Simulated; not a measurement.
# IrCs2F6, PBE: a self-consistent calculation at fixed positions

Program: an electronic-structure code (development build), plane waves with its own PAW datasets. The cell matches entry 2216660 of the Crystallography Open Database, at 0.998 times its volume per atom.

## Input

Lengths are in Å, energies in eV and positions fractional. Keys for the starting density, mixing and convergence are left out.

```yaml
crystal:
  lattice:
    - [6.238351, 0.0, 0.0]
    - [-3.119176, 5.402573, 0.0]
    - [0.0, 0.0, 5.005392]
  atoms:
    - { symbol: Ir, position: [0.0, 0.0, 0.5] }
    - { symbol: Cs, position: [0.6667, 0.3333, 0.19957] }
    - { symbol: Cs, position: [0.3333, 0.6667, 0.80043] }
    - { symbol: F, position: [0.1497, 0.2995, 0.2862] }
    - { symbol: F, position: [0.7005, 0.8502, 0.2862] }
    - { symbol: F, position: [0.1498, 0.8503, 0.2862] }
    - { symbol: F, position: [0.2995, 0.1497, 0.7138] }
    - { symbol: F, position: [0.8502, 0.7005, 0.7138] }
    - { symbol: F, position: [0.8503, 0.1498, 0.7138] }
kpoints:
  mp_grid: { grid: [4, 4, 4], shift: [0.0, 0.0, 0.0] }
magnetization:
  spin_polarized: false
scf:
  occupations: { method: fermi_dirac }
  lower_state_search: "off"
hamiltonian:
  pseudopotentials: { kind: paw }
  xc: pbe
basis:
  ecutwfc: 420
```

## Result

- Free energy: -28130.2502 eV per cell, -3125.5834 eV per atom (its zero depends on the PAW datasets)
- Energy extrapolated to zero smearing: -28130.1188 eV per cell
- Valence electrons: 77
- k-points at the start of the run: 24
- Spin: not polarised

Electrons near each atom are the smooth valence density's integral over a sphere (radii in Å: Ir 1.40, Cs 1.40, F 0.96). The spheres may overlap, only waves up to 11 Å⁻¹ are summed, and the values aren't ionic charges.

| Atom | Electrons |
|---|---|
| Ir 1 | 16.58 |
| Cs 2 | 6.70 |
| Cs 3 | 6.70 |
| F 4 | 6.71 |
| F 5 | 6.71 |
| F 6 | 6.71 |
| F 7 | 6.71 |
| F 8 | 6.71 |
| F 9 | 6.71 |

Long-wave Fourier components of the smooth valence density, as its integral over the cell times exp(-iG·r), in electrons:

| h k l | d, Å | Re | Im |
|---|---|---|---|
| 0 1 0 | 5.403 | 19.2 | 0.00 |
| 1 0 0 | 5.403 | 19.2 | 0.00 |
| 1 -1 0 | 5.403 | 19.2 | 0.00 |
| 0 0 1 | 5.005 | -18.6 | 0.00 |
| 0 1 1 | 3.672 | -14.2 | 0.00 |
| 0 1 -1 | 3.672 | -15.8 | 0.00 |
| 1 0 1 | 3.672 | -15.8 | 0.00 |
| 1 0 -1 | 3.672 | -14.2 | 0.00 |
| 1 -1 1 | 3.672 | -14.2 | 0.00 |
| 1 -1 -1 | 3.672 | -15.8 | 0.00 |
| 1 1 0 | 3.119 | 6.46 | -0.01 |
| 1 -2 0 | 3.119 | 6.46 | -0.01 |
| 2 -1 0 | 3.119 | 6.46 | 0.01 |
| 0 2 0 | 2.701 | -8.27 | 0.00 |

This state isn't known to be the ground state.
